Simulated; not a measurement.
# CoSe4SnCu2, PBE with spin-orbit coupling: a self-consistent calculation at fixed positions

Program: an electronic-structure code (development build), plane waves with its own PAW datasets. The cell is strained, with displaced atoms. It was generated, and needn't be a real material.

## Input

Lengths are in Å, energies in eV and positions fractional. Keys for the starting density, mixing and convergence are left out.

```yaml
crystal:
  lattice:
    - [0.143687, 5.616612, -0.009117]
    - [5.730154, 0.143687, -0.096603]
    - [3.033348, 2.88925, -5.854102]
  atoms:
    - { symbol: Co, position: [0.009612, 0.980374, 0.007699], spin: 3, spin_axis: [0.42138, 0.40136, -0.81323] }
    - { symbol: Se, position: [0.367205, 0.380835, 0.735014] }
    - { symbol: Se, position: [0.607904, 0.108262, 0.284421] }
    - { symbol: Se, position: [0.903645, 0.887553, 0.713853] }
    - { symbol: Se, position: [0.123737, 0.624018, 0.247385] }
    - { symbol: Sn, position: [0.50712, 0.474402, 0.997489] }
    - { symbol: Cu, position: [0.721693, 0.228414, 0.530902], spin: 1, spin_axis: [0.42138, 0.40136, -0.81323] }
    - { symbol: Cu, position: [0.266942, 0.76856, 0.503112], spin: 1, spin_axis: [0.42138, 0.40136, -0.81323] }
kpoints:
  mp_grid: { grid: [4, 4, 3], shift: [0.0, 0.5, 0.5] }
magnetization:
  noncollinear: true
  spin_orbit: true
scf:
  occupations: { method: methfessel_paxton, width: 0.0488 }
hamiltonian:
  pseudopotentials: { kind: paw_fr }
  xc: pbe
basis:
  ecutwfc: 420
```

## Result

- Free energy: -46281.7568 eV per cell, -5785.2196 eV per atom (its zero depends on the PAW datasets)
- Energy extrapolated to zero smearing: -46281.7568 eV per cell
- Valence electrons: 133
- k-points at the start of the run: 48
- Spin: spinor wavefunctions
- Total spin moment of the cell: about (1.9, 0.2, -2.2) μB

Electrons near each atom are the smooth valence density's integral over a sphere (radii in Å: Co 1.39, Se 1.40, Sn 1.40, Cu 1.40). The spheres may overlap, only waves up to 11 Å⁻¹ are summed, and the values aren't ionic charges. The spin moments are the program's own, under a smooth weight round each atom that overlaps its neighbours', so an atom can show some of a neighbour's spin and they needn't add up to the total.

| Atom | Electrons | Spin moment (x, y, z), μB |
|---|---|---|
| Co 1 | 16.24 | 1.37, 0.17, -1.58 |
| Se 2 | 15.17 | 0.04, 0.01, -0.05 |
| Se 3 | 15.21 | 0.04, 0.01, -0.04 |
| Se 4 | 15.16 | 0.04, 0.01, -0.05 |
| Se 5 | 15.09 | 0.07, 0.01, -0.07 |
| Sn 6 | 12.31 | 0.01, 0.00, -0.01 |
| Cu 7 | 18.63 | 0.05, 0.01, -0.06 |
| Cu 8 | 18.78 | 0.05, 0.01, -0.06 |

Long-wave Fourier components of the smooth valence density, as its integral over the cell times exp(-iG·r), in electrons:

| h k l | d, Å | Re | Im |
|---|---|---|---|
| 0 0 1 | 5.799 | -15.0 | 3.05 |
| 0 1 1 | 5.201 | 0.65 | -0.28 |
| 0 1 0 | 5.065 | 9.55 | 0.73 |
| 1 0 1 | 5.055 | 7.77 | -1.80 |
| 1 0 0 | 5.047 | 0.24 | -3.97 |
| 1 1 1 | 4.112 | -7.85 | 2.89 |
| 1 -1 0 | 3.909 | -9.01 | -5.64 |
| 1 1 2 | 3.395 | 54.7 | -50.4 |
| 1 1 0 | 3.315 | 51.2 | 48.8 |
| 1 -1 -1 | 3.274 | 49.7 | -44.7 |
| 0 1 2 | 3.254 | 8.68 | 0.21 |
| 1 -1 1 | 3.209 | 49.5 | 37.9 |
| 1 0 2 | 3.186 | 2.32 | -4.80 |
| 1 0 -1 | 3.181 | 10.7 | -3.03 |

This state isn't known to be the ground state.
